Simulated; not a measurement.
# Ce2Sn6, PBE: a self-consistent calculation at fixed positions

Program: an electronic-structure code (development build), plane waves with its own PAW datasets. The cell is strained, with displaced atoms. It was generated, and needn't be a real material.

## Input

Lengths are in Å, energies in eV and positions fractional. Keys for the starting density, mixing and convergence are left out.

```yaml
crystal:
  lattice:
    - [10.162584, -0.378261, -0.04817]
    - [-0.189131, 4.635258, 0.003244]
    - [-0.024085, 0.003244, 4.665505]
  atoms:
    - { symbol: Ce, position: [0.01871, 0.007158, 0.001938], spin: 1.0 }
    - { symbol: Ce, position: [0.50434, 0.976709, 0.934718], spin: -1.0 }
    - { symbol: Sn, position: [0.997472, 0.491833, 0.553384] }
    - { symbol: Sn, position: [0.523106, 0.434332, 0.449869] }
    - { symbol: Sn, position: [0.241965, 0.016655, 0.500253] }
    - { symbol: Sn, position: [0.75129, 0.043409, 0.541383] }
    - { symbol: Sn, position: [0.278106, 0.508728, 0.046842] }
    - { symbol: Sn, position: [0.738141, 0.589203, 0.985796] }
kpoints:
  mp_grid: { grid: [2, 4, 4], shift: [0.0, 0.5, 0.0] }
magnetization:
  spin_polarized: true
scf:
  occupations: { method: fermi_dirac }
hamiltonian:
  pseudopotentials: { kind: paw }
  xc: pbe
basis:
  ecutwfc: 420
```

## Result

- Free energy: -49299.5830 eV per cell, -6162.4479 eV per atom (its zero depends on the PAW datasets)
- Energy extrapolated to zero smearing: -49299.3909 eV per cell
- Valence electrons: 108
- k-points at the start of the run: 16
- Spin: collinear
- Total spin moment of the cell: about 0.3 μB

Electrons near each atom are the smooth valence density's integral over a sphere (radii in Å: Ce 1.40, Sn 1.40). The spheres may overlap, only waves up to 11 Å⁻¹ are summed, and the values aren't ionic charges. The spin moments are the program's own, from other spheres that don't overlap.

| Atom | Electrons | Spin moment, μB |
|---|---|---|
| Ce 1 | 9.36 | 0.67 |
| Ce 2 | 9.41 | -0.46 |
| Sn 3 | 12.24 | 0.01 |
| Sn 4 | 12.28 | -0.01 |
| Sn 5 | 12.22 | 0.01 |
| Sn 6 | 12.25 | 0.00 |
| Sn 7 | 12.22 | 0.00 |
| Sn 8 | 12.25 | 0.00 |

Long-wave Fourier components of the smooth valence density, as its integral over the cell times exp(-iG·r), in electrons:

| h k l | d, Å | Re | Im |
|---|---|---|---|
| 1 0 0 | 10.138 | -2.47 | 1.31 |
| 2 0 0 | 5.069 | -5.71 | -4.00 |
| 0 0 1 | 4.665 | -5.84 | 3.90 |
| 0 1 0 | 4.625 | -4.17 | -1.78 |
| 1 -1 0 | 4.337 | 4.86 | -2.70 |
| 1 0 -1 | 4.254 | 3.59 | -5.48 |
| 1 0 1 | 4.222 | -8.78 | 2.71 |
| 1 1 0 | 4.089 | -0.58 | 0.57 |
| 2 -1 0 | 3.557 | -7.06 | 2.93 |
| 2 0 -1 | 3.450 | -5.85 | 1.20 |
| 2 0 1 | 3.416 | -5.46 | 4.83 |
| 3 0 0 | 3.379 | 5.45 | 1.64 |
| 2 1 0 | 3.291 | -8.47 | -7.28 |
| 0 1 1 | 3.286 | -7.81 | 18.3 |

This state isn't known to be the ground state. An open f shell has many self-consistent states, and a run often ends in a higher one.
